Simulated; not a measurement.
# Sr3As3Na3, a composed functional: a self-consistent calculation at fixed positions

Program: an electronic-structure code (development build), plane waves with its own PAW datasets. The cell is strained, with displaced atoms. It was generated, and needn't be a real material.

## Input

Lengths are in Å, energies in eV and positions fractional. Keys for the starting density, mixing and convergence are left out.

```yaml
crystal:
  lattice:
    - [3.845553, 6.400838, -0.073169]
    - [-3.946754, 6.459267, -0.058564]
    - [-0.008553, -0.044542, 4.612327]
  atoms:
    - { symbol: Sr, position: [0.593387, 0.424141, 0.551206] }
    - { symbol: Sr, position: [0.384612, 0.001903, 0.493755] }
    - { symbol: Sr, position: [0.986607, 0.573234, 0.478199] }
    - { symbol: As, position: [0.949143, 0.013538, 0.467312] }
    - { symbol: As, position: [0.33628, 0.321316, 0.974982] }
    - { symbol: As, position: [0.655701, 0.689802, 0.008939] }
    - { symbol: Na, position: [0.234282, 0.742323, 0.004426] }
    - { symbol: Na, position: [0.731295, 0.000212, 0.025359] }
    - { symbol: Na, position: [0.032513, 0.209208, 0.007818] }
kpoints:
  mp_grid: { grid: [3, 3, 4], shift: [0.5, 0.5, 0.0] }
magnetization:
  spin_polarized: false
scf:
  occupations: { method: methfessel_paxton, width: 0.0139 }
  lower_state_search: "off"
hamiltonian:
  pseudopotentials: { kind: paw }
  xc:
    exchange: { pbe: { weight: 1.0, kappa: 1.098, mu: 0.1541 } }
    correlation: pbesol
basis:
  ecutwfc: 420
```

## Result

- Free energy: -29482.3903 eV per cell, -3275.8211 eV per atom (its zero depends on the PAW datasets)
- Energy extrapolated to zero smearing: -29482.3903 eV per cell
- Valence electrons: 102
- k-points at the start of the run: 19
- Spin: not polarised

Electrons near each atom are the smooth valence density's integral over a sphere (radii in Å: Sr 1.40, As 1.40, Na 1.40). The spheres may overlap, only waves up to 11 Å⁻¹ are summed, and the values aren't ionic charges.

| Atom | Electrons |
|---|---|
| Sr 1 | 8.07 |
| Sr 2 | 8.07 |
| Sr 3 | 8.05 |
| As 4 | 14.09 |
| As 5 | 14.10 |
| As 6 | 14.12 |
| Na 7 | 8.36 |
| Na 8 | 8.51 |
| Na 9 | 8.41 |

Long-wave Fourier components of the smooth valence density, as the integral over the cell of the density times exp(-iG·r), in electrons:

| h k l | d, Å | Re | Im |
|---|---|---|---|
| 0 1 0 | 6.710 | 6.23 | -0.78 |
| 1 0 0 | 6.618 | 1.39 | 2.11 |
| 1 1 0 | 6.429 | 0.04 | 1.34 |
| 0 0 1 | 4.612 | 15.8 | -2.15 |
| 1 -1 0 | 3.896 | 22.7 | 7.10 |
| 0 1 -1 | 3.813 | -10.9 | 7.03 |
| 1 0 -1 | 3.808 | -15.8 | 0.21 |
| 0 1 1 | 3.788 | -4.67 | -3.62 |
| 1 1 -1 | 3.783 | -12.6 | 0.91 |
| 1 2 0 | 3.780 | 19.4 | 2.57 |
| 1 0 1 | 3.760 | -10.4 | -10.2 |
| 2 1 0 | 3.731 | 17.5 | 1.82 |
| 1 1 1 | 3.712 | -13.2 | 0.30 |
| 0 2 0 | 3.355 | 1.44 | -4.93 |

This state isn't known to be the ground state.
